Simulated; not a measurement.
# ScV2O8K3, a composed functional: a self-consistent calculation at fixed positions

Program: an electronic-structure code (development build), plane waves with its own PAW datasets. The cell is strained, with displaced atoms. It was generated, and needn't be a real material.

## Input

Lengths are in Å, energies in eV and positions fractional. Keys for the starting density, mixing and convergence are left out.

```yaml
crystal:
  lattice:
    - [5.81648631, 0.00547792, 0.04478484]
    - [-2.90349913, 5.06908038, -0.03204965]
    - [0.05807779, -0.01446108, 7.58325536]
  atoms:
    - { symbol: Sc, position: [0.98667454, 0.00542702, 0.48921786] }
    - { symbol: V, position: [0.69782212, 0.34306797, 0.75411971], spin: 2.0 }
    - { symbol: V, position: [0.33833768, 0.66005323, 0.26534697], spin: 2.0 }
    - { symbol: O, position: [0.66907188, 0.33400402, 0.9695884] }
    - { symbol: O, position: [0.309926, 0.66313167, 0.03758931] }
    - { symbol: O, position: [0.36932686, 0.19288788, 0.67214453] }
    - { symbol: O, position: [0.8264001, 0.1572339, 0.67511691] }
    - { symbol: O, position: [0.83051249, 0.6534453, 0.67152254] }
    - { symbol: O, position: [0.16247853, 0.31271436, 0.32624003] }
    - { symbol: O, position: [0.18550206, 0.84232555, 0.34641942] }
    - { symbol: O, position: [0.65859437, 0.82641829, 0.33396153] }
    - { symbol: K, position: [0.66373265, 0.32767648, 0.32575321] }
    - { symbol: K, position: [0.35997497, 0.69717053, 0.67768291] }
    - { symbol: K, position: [0.00196129, 0.02507921, 0.00576095] }
kpoints:
  mp_grid: { grid: [4, 4, 3], shift: [0.5, 0.5, 0.5] }
magnetization:
  spin_polarized: true
scf:
  occupations: { method: fermi_dirac }
hamiltonian:
  pseudopotentials: { kind: paw }
  xc: { exchange: { pbe: 0.44, slater: 0.56 }, correlation: lda }
basis:
  ecutwfc: 420
```

## Result

- Free energy: -17006.2549 eV per cell, -1214.7325 eV per atom (its zero depends on the PAW datasets)
- Energy extrapolated to zero smearing: -17006.2549 eV per cell
- Valence electrons: 112
- k-points at the start of the run: 24
- Spin: collinear, with every site's spin moment under 0.01 μB

Electrons near each atom are the smooth valence density's integral over a sphere (radii in Å: Sc 1.40, V 1.40, O 0.95, K 1.40). The spheres may overlap, only waves up to 11 Å⁻¹ are summed, and the values aren't ionic charges.

| Atom | Electrons |
|---|---|
| Sc 1 | 9.92 |
| V 2 | 15.03 |
| V 3 | 14.20 |
| O 4 | 5.70 |
| O 5 | 5.57 |
| O 6 | 5.65 |
| O 7 | 5.77 |
| O 8 | 5.72 |
| O 9 | 5.70 |
| O 10 | 5.67 |
| O 11 | 5.76 |
| K 12 | 7.86 |
| K 13 | 7.87 |
| K 14 | 7.79 |

Long-wave Fourier components of the smooth valence density, as its integral over the cell times exp(-iG·r), in electrons:

| h k l | d, Å | Re | Im |
|---|---|---|---|
| 0 0 1 | 7.582 | -15.4 | -0.48 |
| 0 1 0 | 5.072 | -2.02 | -1.83 |
| 1 0 0 | 5.050 | -2.82 | 2.48 |
| 1 -1 0 | 5.041 | -3.98 | 2.25 |
| 1 -1 1 | 4.228 | 11.2 | -3.74 |
| 1 0 1 | 4.225 | -23.1 | -0.15 |
| 0 1 -1 | 4.223 | -22.6 | -1.15 |
| 0 1 1 | 4.208 | 8.92 | -3.38 |
| 1 0 -1 | 4.181 | 15.6 | -0.11 |
| 1 -1 -1 | 4.169 | -23.2 | 2.36 |
| 0 0 2 | 3.791 | -19.1 | 3.26 |
| 1 -1 2 | 3.052 | 18.2 | -0.27 |
| 1 0 2 | 3.049 | 15.1 | -1.14 |
| 0 1 -2 | 3.042 | 13.8 | -0.45 |

This state isn't known to be the ground state.
